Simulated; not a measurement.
# CoSe, PBE: a self-consistent calculation at fixed positions

Program: an electronic-structure code (development build), plane waves with its own PAW datasets. The cell is a known structure type with other elements put in, at an estimated volume. It was generated, and needn't be a real material.

## Input

Lengths are in Å, energies in eV and positions fractional. Keys for the starting density, mixing and convergence are left out.

```yaml
crystal:
  lattice:
    - [0.0, 2.67920163, 2.67920163]
    - [2.67920163, 0.0, 2.67920163]
    - [2.67920163, 2.67920163, 0.0]
  atoms:
    - { symbol: Co, position: [0.0, 0.0, 0.0], spin: 3.0 }
    - { symbol: Se, position: [0.5, 0.5, 0.5] }
kpoints:
  mp_grid: { grid: [6, 6, 6], shift: [0.0, 0.0, 0.0] }
magnetization:
  spin_polarized: true
scf:
  occupations: { method: fermi_dirac, width: 0.0335 }
hamiltonian:
  pseudopotentials: { kind: paw }
  xc: pbe
basis:
  ecutwfc: 420
```

## Result

- Free energy: -10594.6417 eV per cell, -5297.3208 eV per atom (its zero depends on the PAW datasets)
- Energy extrapolated to zero smearing: -10594.6333 eV per cell
- Valence electrons: 33
- k-points at the start of the run: 112 (the crystal's symmetry wasn't imposed)
- Spin: collinear
- Total spin moment of the cell: about 2.2 μB

Electrons near each atom are the smooth valence density's integral over a sphere (radii in Å: Co 1.39, Se 1.40). The spheres may overlap, only waves up to 11 Å⁻¹ are summed, and the values aren't ionic charges. The spin moments are the program's own, from other spheres that don't overlap.

| Atom | Electrons | Spin moment, μB |
|---|---|---|
| Co 1 | 16.17 | 2.06 |
| Se 2 | 15.07 | 0.10 |

Long-wave Fourier components of the smooth valence density, as the integral over the cell of the density times exp(-iG·r), in electrons:

| h k l | d, Å | Re | Im |
|---|---|---|---|
| 0 0 1 | 3.094 | 1.62 | 0.00 |
| 0 1 0 | 3.094 | 1.62 | 0.00 |
| 1 0 0 | 3.094 | 1.63 | 0.00 |
| 1 1 1 | 3.094 | 1.62 | 0.00 |
| 0 1 1 | 2.679 | 21.8 | 0.00 |
| 1 0 1 | 2.679 | 21.8 | 0.00 |
| 1 1 0 | 2.679 | 21.8 | 0.00 |
| 0 1 -1 | 1.895 | 16.5 | 0.00 |
| 1 0 -1 | 1.895 | 16.5 | 0.00 |
| 1 1 2 | 1.895 | 16.5 | 0.00 |
| 1 2 1 | 1.895 | 16.5 | 0.00 |
| 1 -1 0 | 1.895 | 16.5 | 0.00 |
| 2 1 1 | 1.895 | 16.5 | 0.00 |
| 0 1 2 | 1.616 | 1.68 | 0.00 |

This state isn't known to be the ground state.
